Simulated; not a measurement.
# F2K2Ho2, r2SCAN: a self-consistent calculation at fixed positions

Program: an electronic-structure code (development build), plane waves with its own PAW datasets. The cell is a known structure type with other elements put in, at an estimated volume. It was generated, and needn't be a real material.

## Input

Lengths are in Å, energies in eV and positions fractional. Keys for the starting density, mixing and convergence are left out.

```yaml
crystal:
  lattice:
    - [4.071763, 0.0, 0.0]
    - [0.0, 4.071763, 0.0]
    - [0.0, 0.0, 7.375203]
  atoms:
    - { symbol: F, position: [0.75, 0.25, 0.0] }
    - { symbol: F, position: [0.25, 0.75, 0.0] }
    - { symbol: K, position: [0.25, 0.25, 0.6448] }
    - { symbol: K, position: [0.75, 0.75, 0.3552] }
    - { symbol: Ho, position: [0.25, 0.25, 0.22861] }
    - { symbol: Ho, position: [0.75, 0.75, 0.77139] }
kpoints:
  mp_grid: { grid: [5, 5, 3], shift: [0.0, 0.0, 0.0] }
magnetization:
  spin_polarized: false
scf:
  occupations: { method: fermi_dirac, width: 0.0154 }
  lower_state_search: standard
hamiltonian:
  pseudopotentials: { kind: paw }
  xc: r2scan
basis:
  ecutwfc: 500
```

## Result

- Free energy: -27358.8715 eV per cell, -4559.8119 eV per atom (its zero depends on the PAW datasets)
- Energy extrapolated to zero smearing: -27358.8378 eV per cell
- Valence electrons: 74
- k-points at the start of the run: 38 (the crystal's symmetry wasn't imposed)
- Spin: not polarised

Electrons near each atom are the smooth valence density's integral over a sphere (radii in Å: F 0.96, K 1.40, Ho 1.40). The spheres may overlap, only waves up to 11 Å⁻¹ are summed, and the values aren't ionic charges.

| Atom | Electrons |
|---|---|
| F 1 | 6.70 |
| F 2 | 6.70 |
| K 3 | 8.09 |
| K 4 | 8.09 |
| Ho 5 | 19.00 |
| Ho 6 | 19.00 |

Long-wave Fourier components of the smooth valence density, as its integral over the cell times exp(-iG·r), in electrons:

| h k l | d, Å | Re | Im |
|---|---|---|---|
| 0 0 1 | 7.375 | 8.64 | 0.00 |
| 0 0 2 | 3.688 | -20.4 | 0.00 |
| 0 1 1 | 3.565 | -20.9 | -0.01 |
| 0 1 -1 | 3.565 | 20.9 | -0.01 |
| 1 0 1 | 3.565 | -20.9 | 0.01 |
| 1 0 -1 | 3.565 | 20.9 | 0.01 |
| 1 1 0 | 2.879 | -25.0 | 0.00 |
| 1 -1 0 | 2.879 | 25.0 | 0.00 |
| 0 1 2 | 2.733 | -15.6 | -0.03 |
| 0 1 -2 | 2.733 | 15.6 | -0.03 |
| 1 0 2 | 2.733 | -15.6 | 0.03 |
| 1 0 -2 | 2.733 | 15.6 | 0.03 |
| 1 1 1 | 2.682 | 12.2 | 0.00 |
| 1 1 -1 | 2.682 | 12.2 | 0.00 |

This state isn't known to be the ground state.
